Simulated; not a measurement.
# Yb2Te2, r2SCAN0: a self-consistent calculation at fixed positions

Program: an electronic-structure code (development build), plane waves with its own PAW datasets. The cell is strained, with displaced atoms. It was generated, and needn't be a real material.

## Input

Lengths are in Å, energies in eV and positions fractional. Keys for the starting density, mixing and convergence are left out.

```yaml
crystal:
  lattice:
    - [-3.064942, -0.019708, 3.068868]
    - [3.099452, -0.181003, 3.103378]
    - [-0.161295, 6.437073, -0.200711]
  atoms:
    - { symbol: Yb, position: [0.005512, 0.986312, 0.982302], spin: 1.0 }
    - { symbol: Yb, position: [0.506282, 0.542149, 0.496051], spin: 1.0 }
    - { symbol: Te, position: [0.977178, 0.018028, 0.474666] }
    - { symbol: Te, position: [0.516223, 0.515427, 0.024423] }
kpoints:
  mp_grid: { grid: [3, 3, 2], shift: [0, 0, 0] }
magnetization:
  spin_polarized: true
scf:
  occupations: { method: fermi_dirac }
hamiltonian:
  pseudopotentials: { kind: paw }
  xc: r2scan0
basis:
  ecutwfc: 500
```

## Result

The hybrid ran on the mesh above. Its free energy and density were then corrected to a 4×4×3 mesh, by adding the change that an r2SCAN run showed between the two meshes.

- Free energy: -41598.0204 eV per cell, -10399.5051 eV per atom (its zero depends on the PAW datasets)
- Valence electrons: 80
- k-points at the start of the run: 10
- Spin: collinear, with every site's spin moment under 0.01 μB

Electrons near each atom are the smooth valence density's integral over a sphere (radii in Å: Yb 1.40, Te 1.40). The spheres may overlap, only waves up to 11 Å⁻¹ are summed, and the values aren't ionic charges.

| Atom | Electrons |
|---|---|
| Yb 1 | 22.10 |
| Yb 2 | 22.12 |
| Te 3 | 14.33 |
| Te 4 | 14.33 |

Long-wave Fourier components of the smooth valence density, as the integral over the cell of the density times exp(-iG·r), in electrons:

| h k l | d, Å | Re | Im |
|---|---|---|---|
| 0 0 1 | 6.421 | -0.12 | -2.55 |
| 0 1 0 | 4.375 | 0.59 | 6.62 |
| 1 0 0 | 4.337 | -0.06 | 3.10 |
| 0 1 -1 | 3.760 | 14.1 | -3.36 |
| 1 0 -1 | 3.609 | 14.3 | -4.22 |
| 1 0 1 | 3.579 | 15.3 | 0.63 |
| 0 1 1 | 3.487 | 14.0 | 1.42 |
| 0 0 2 | 3.210 | 53.1 | 4.76 |
| 1 1 0 | 3.081 | 52.0 | -5.79 |
| 1 -1 0 | 3.079 | 52.1 | 4.14 |
| 1 1 -1 | 2.849 | 0.90 | 4.97 |
| 1 -1 1 | 2.833 | 1.14 | -9.12 |
| 1 -1 -1 | 2.723 | -0.16 | -6.29 |
| 1 1 1 | 2.712 | 0.03 | 2.26 |

This state isn't known to be the ground state.
